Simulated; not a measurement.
# Rb2Al2F8P, PBE: a self-consistent calculation at fixed positions

Program: an electronic-structure code (development build), plane waves with its own PAW datasets. The cell is a crystal's, with a point defect. It was generated, and needn't be a real material.

## Input

Lengths are in Å, energies in eV and positions fractional. Keys for the starting density, mixing and convergence are left out.

```yaml
crystal:
  lattice:
    - [5.146284, -0.004997, 0.000373]
    - [-0.004997, 5.153225, 0.003834]
    - [0.000457, 0.004702, 6.314345]
  atoms:
    - { symbol: Rb, position: [0.979167, 0.486188, 0.524578] }
    - { symbol: Rb, position: [0.510682, 0.005487, 0.497883] }
    - { symbol: Al, position: [0.044246, 0.020068, 0.994028] }
    - { symbol: Al, position: [0.520463, 0.505864, 0.973779] }
    - { symbol: F, position: [0.325601, 0.221173, 0.001122] }
    - { symbol: F, position: [0.805886, 0.312, 0.987191] }
    - { symbol: F, position: [0.719289, 0.776306, 0.999115] }
    - { symbol: F, position: [0.196971, 0.733047, 0.003707] }
    - { symbol: F, position: [0.034097, 0.99171, 0.298132] }
    - { symbol: F, position: [0.506308, 0.474273, 0.724396] }
    - { symbol: F, position: [0.024201, 0.994031, 0.718685] }
    - { symbol: F, position: [0.474074, 0.48201, 0.2774] }
    - { symbol: P, position: [0.998383, 0.456355, 0.982106] }
kpoints:
  mp_grid: { grid: [4, 4, 3], shift: [0.5, 0.0, 0.5] }
magnetization:
  spin_polarized: false
scf:
  occupations: { method: gaussian, width: 0.1718 }
  lower_state_search: "off"
hamiltonian:
  pseudopotentials: { kind: paw }
  xc: pbe
basis:
  ecutwfc: 420
```

## Result

- Free energy: -14828.0182 eV per cell, -1140.6168 eV per atom (its zero depends on the PAW datasets)
- Energy extrapolated to zero smearing: -14827.9888 eV per cell
- Valence electrons: 85
- k-points at the start of the run: 24
- Spin: not polarised

Electrons near each atom are the smooth valence density's integral over a sphere (radii in Å: Rb 1.40, Al 1.40, F 0.96, P 1.39). The spheres may overlap, only waves up to 11 Å⁻¹ are summed, and the values aren't ionic charges.

| Atom | Electrons |
|---|---|
| Rb 1 | 7.55 |
| Rb 2 | 7.47 |
| Al 3 | 4.64 |
| Al 4 | 5.44 |
| F 5 | 6.88 |
| F 6 | 7.32 |
| F 7 | 6.81 |
| F 8 | 6.93 |
| F 9 | 6.72 |
| F 10 | 6.85 |
| F 11 | 6.78 |
| F 12 | 6.73 |
| P 13 | 9.46 |

Long-wave Fourier components of the smooth valence density, as its integral over the cell times exp(-iG·r), in electrons:

| h k l | d, Å | Re | Im |
|---|---|---|---|
| 0 0 1 | 6.314 | 14.1 | 2.27 |
| 0 1 0 | 5.153 | -4.48 | -2.60 |
| 1 0 0 | 5.146 | 3.81 | -1.71 |
| 0 1 1 | 3.995 | -3.60 | -0.84 |
| 0 1 -1 | 3.990 | -5.65 | 1.78 |
| 1 0 1 | 3.990 | -0.31 | 1.23 |
| 1 0 -1 | 3.989 | 4.38 | -1.62 |
| 1 -1 0 | 3.645 | 10.9 | -6.23 |
| 1 1 0 | 3.638 | 9.92 | -0.98 |
| 1 -1 -1 | 3.158 | 1.11 | -0.74 |
| 0 0 2 | 3.157 | 12.6 | 1.28 |
| 1 -1 1 | 3.155 | 3.06 | -2.59 |
| 1 1 1 | 3.154 | 2.13 | -0.46 |
| 1 1 -1 | 3.151 | -0.21 | -0.04 |

This state isn't known to be the ground state.
